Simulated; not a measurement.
# O6Rh2, LDA with spin-orbit coupling: a self-consistent calculation at fixed positions

Program: an electronic-structure code (development build), plane waves with its own PAW datasets. The cell is a known structure type with other elements put in, at an estimated volume. It was generated, and needn't be a real material.

## Input

Lengths are in Å, energies in eV and positions fractional. Keys for the starting density, mixing and convergence are left out.

```yaml
crystal:
  lattice:
    - [2.105021, -1.505938, -3.807143]
    - [0.0, 2.588228, -3.807143]
    - [2.928971, 1.505938, 3.807143]
  atoms:
    - { symbol: O, position: [0.917, 0.583, 0.75] }
    - { symbol: O, position: [0.25, 0.917, 0.75] }
    - { symbol: O, position: [0.583, 0.25, 0.75] }
    - { symbol: O, position: [0.083, 0.417, 0.25] }
    - { symbol: O, position: [0.75, 0.083, 0.25] }
    - { symbol: O, position: [0.417, 0.75, 0.25] }
    - { symbol: Rh, position: [0.0, 0.0, 0.0], spin: 1, spin_axis: [0.45725, -0.32712, -0.82699] }
    - { symbol: Rh, position: [0.5, 0.5, 0.5], spin: 1, spin_axis: [0.45725, -0.32712, -0.82699] }
kpoints:
  mp_grid: { grid: [5, 5, 4], shift: [0.0, 0.0, 0.5] }
magnetization:
  noncollinear: true
  spin_orbit: true
scf:
  occupations: { method: cold, width: 0.0299 }
hamiltonian:
  pseudopotentials: { kind: paw_fr }
  xc: lda
basis:
  ecutwfc: 420
```

## Result

- Free energy: -15880.0762 eV per cell, -1985.0095 eV per atom (its zero depends on the PAW datasets)
- Energy extrapolated to zero smearing: -15880.0763 eV per cell
- Valence electrons: 70
- k-points at the start of the run: 50
- Spin: spinor wavefunctions, with every site's spin moment under 0.01 μB

Electrons near each atom are the smooth valence density's integral over a sphere (radii in Å: O 0.95, Rh 1.40). The spheres may overlap, only waves up to 11 Å⁻¹ are summed, and the values aren't ionic charges.

| Atom | Electrons |
|---|---|
| O 1 | 5.63 |
| O 2 | 5.63 |
| O 3 | 5.63 |
| O 4 | 5.63 |
| O 5 | 5.63 |
| O 6 | 5.63 |
| Rh 7 | 17.75 |
| Rh 8 | 17.75 |

Long-wave Fourier components of the smooth valence density, as its integral over the cell times exp(-iG·r), in electrons:

| h k l | d, Å | Re | Im |
|---|---|---|---|
| 1 0 -1 | 3.386 | 22.5 | 0.00 |
| 0 1 -1 | 3.386 | 22.5 | 0.00 |
| 1 1 0 | 3.386 | 22.5 | 0.00 |
| 1 0 1 | 2.499 | 17.6 | 0.00 |
| 0 1 1 | 2.499 | 17.6 | 0.00 |
| 1 1 -2 | 2.499 | 17.6 | 0.00 |
| 1 -1 0 | 2.302 | 5.54 | 0.00 |
| 2 1 -1 | 2.302 | 5.54 | 0.00 |
| 1 2 -1 | 2.302 | 5.54 | 0.00 |
| 0 0 2 | 2.138 | -4.80 | 0.00 |
| 1 -1 -1 | 2.027 | -15.6 | 0.00 |
| 1 -1 1 | 2.027 | 15.6 | 0.00 |
| 2 1 0 | 2.027 | -15.6 | 0.00 |
| 2 1 -2 | 2.027 | 15.6 | 0.00 |

This state isn't known to be the ground state.
